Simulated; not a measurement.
# KAl3Pb, HSE06: a self-consistent calculation at fixed positions

Program: an electronic-structure code (development build), plane waves with its own PAW datasets. The cell is a known structure type with other elements put in, then strained and with its atoms displaced. It was generated, and needn't be a real material.

## Input

Lengths are in Å, energies in eV and positions fractional. Keys for the starting density, mixing and convergence are left out.

```yaml
crystal:
  lattice:
    - [4.486852, 0.091039, -0.017228]
    - [0.091039, 4.320402, 0.059157]
    - [-0.017228, 0.059157, 4.483577]
  atoms:
    - { symbol: K, position: [0.998021, 0.005031, 0.030649] }
    - { symbol: Al, position: [0.02671, 0.494257, 0.476686] }
    - { symbol: Al, position: [0.486037, 0.022573, 0.501352] }
    - { symbol: Al, position: [0.511872, 0.510036, 0.997717] }
    - { symbol: Pb, position: [0.474252, 0.48925, 0.492066] }
kpoints:
  mp_grid: { grid: [3, 3, 3], shift: [0, 0, 0] }
magnetization:
  spin_polarized: false
scf:
  occupations: { method: fermi_dirac }
hamiltonian:
  pseudopotentials: { kind: paw }
  xc: hse06
basis:
  ecutwfc: 420
```

## Result

The hybrid ran on the mesh above. Its free energy and density were then corrected to a 4×4×4 mesh, by adding the change that a PBE run showed between the two meshes.

- Free energy: -15045.9322 eV per cell, -3009.1864 eV per atom (its zero depends on the PAW datasets)
- Valence electrons: 32
- k-points at the start of the run: 14
- Spin: not polarised

Electrons near each atom are the smooth valence density's integral over a sphere (radii in Å: K 1.40, Al 1.40, Pb 1.40). The spheres may overlap, only waves up to 11 Å⁻¹ are summed, and the values aren't ionic charges.

| Atom | Electrons |
|---|---|
| K 1 | 8.12 |
| Al 2 | 2.98 |
| Al 3 | 3.13 |
| Al 4 | 2.70 |
| Pb 5 | 13.43 |

Long-wave Fourier components of the smooth valence density, as its integral over the cell times exp(-iG·r), in electrons:

| h k l | d, Å | Re | Im |
|---|---|---|---|
| 1 0 0 | 4.484 | -4.85 | -1.83 |
| 0 0 1 | 4.482 | -5.07 | -1.97 |
| 0 1 0 | 4.316 | -4.70 | -1.04 |
| 1 0 -1 | 3.184 | 12.5 | 2.35 |
| 1 1 0 | 3.176 | 12.3 | 1.76 |
| 1 0 1 | 3.156 | 12.2 | 0.90 |
| 0 1 1 | 3.152 | 12.3 | 0.06 |
| 0 1 -1 | 3.068 | 12.2 | 1.02 |
| 1 -1 0 | 3.047 | 12.2 | 0.92 |
| 1 1 1 | 2.609 | -1.32 | -2.76 |
| 1 1 -1 | 2.575 | -1.50 | -0.55 |
| 1 -1 -1 | 2.550 | -1.71 | 0.66 |
| 1 -1 1 | 2.491 | -1.64 | -1.44 |
| 2 0 0 | 2.242 | 8.38 | 1.74 |

This state isn't known to be the ground state.
